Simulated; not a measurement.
# Na4Ge4Al4, r2SCAN: a self-consistent calculation at fixed positions

Program: an electronic-structure code (development build), plane waves with its own PAW datasets. The cell is strained, with displaced atoms. It was generated, and needn't be a real material.

## Input

Lengths are in Å, energies in eV and positions fractional. Keys for the starting density, mixing and convergence are left out.

```yaml
crystal:
  lattice:
    - [8.302047, 0.234468, -0.019994]
    - [0.117234, 4.028456, 0.020933]
    - [-0.017831, 0.037336, 6.858095]
  atoms:
    - { symbol: Na, position: [0.123117, 0.234699, 0.611815] }
    - { symbol: Na, position: [0.627854, 0.259829, 0.617634] }
    - { symbol: Na, position: [0.386964, 0.745187, 0.386315] }
    - { symbol: Na, position: [0.873662, 0.772382, 0.383341] }
    - { symbol: Ge, position: [0.105655, 0.229651, 0.231023] }
    - { symbol: Ge, position: [0.630817, 0.263412, 0.210987] }
    - { symbol: Ge, position: [0.390398, 0.767772, 0.792096] }
    - { symbol: Ge, position: [0.884519, 0.725798, 0.78723] }
    - { symbol: Al, position: [0.382948, 0.261157, 0.004813] }
    - { symbol: Al, position: [0.880171, 0.22197, 0.000515] }
    - { symbol: Al, position: [0.124275, 0.764831, 0.000567] }
    - { symbol: Al, position: [0.629388, 0.744401, 0.994521] }
kpoints:
  mp_grid: { grid: [2, 5, 3], shift: [0.0, 0.0, 0.0] }
magnetization:
  spin_polarized: false
scf:
  occupations: { method: gaussian, width: 0.1605 }
  lower_state_search: "off"
hamiltonian:
  pseudopotentials: { kind: paw }
  xc: r2scan
basis:
  ecutwfc: 500
```

## Result

- Free energy: -25329.5616 eV per cell, -2110.7968 eV per atom (its zero depends on the PAW datasets)
- Energy extrapolated to zero smearing: -25329.5520 eV per cell
- Valence electrons: 104
- k-points at the start of the run: 16
- Spin: not polarised

Electrons near each atom are the smooth valence density's integral over a sphere (radii in Å: Na 1.40, Ge 1.40, Al 1.40). The spheres may overlap, only waves up to 11 Å⁻¹ are summed, and the values aren't ionic charges.

| Atom | Electrons |
|---|---|
| Na 1 | 8.38 |
| Na 2 | 8.33 |
| Na 3 | 8.31 |
| Na 4 | 8.35 |
| Ge 5 | 13.19 |
| Ge 6 | 13.29 |
| Ge 7 | 13.28 |
| Ge 8 | 13.28 |
| Al 9 | 2.22 |
| Al 10 | 2.36 |
| Al 11 | 2.24 |
| Al 12 | 2.34 |

Long-wave Fourier components of the smooth valence density, as the integral over the cell of the density times exp(-iG·r), in electrons:

| h k l | d, Å | Re | Im |
|---|---|---|---|
| 1 0 0 | 8.292 | 0.83 | 2.71 |
| 0 0 1 | 6.858 | -5.00 | -0.39 |
| 1 0 -1 | 5.299 | -1.95 | 2.46 |
| 1 0 1 | 5.270 | -0.20 | -0.63 |
| 2 0 0 | 4.146 | 6.56 | -0.01 |
| 0 1 0 | 4.023 | 1.31 | -0.07 |
| 1 1 0 | 3.704 | 2.28 | -5.27 |
| 2 0 -1 | 3.557 | 23.0 | 0.70 |
| 1 -1 0 | 3.541 | 0.67 | -1.29 |
| 2 0 1 | 3.539 | -22.0 | 2.21 |
| 0 1 1 | 3.487 | -23.4 | 0.14 |
| 0 1 -1 | 3.454 | 21.8 | 2.69 |
| 0 0 2 | 3.429 | -31.3 | 2.61 |
| 1 1 1 | 3.269 | 0.30 | -4.04 |

This state isn't known to be the ground state.
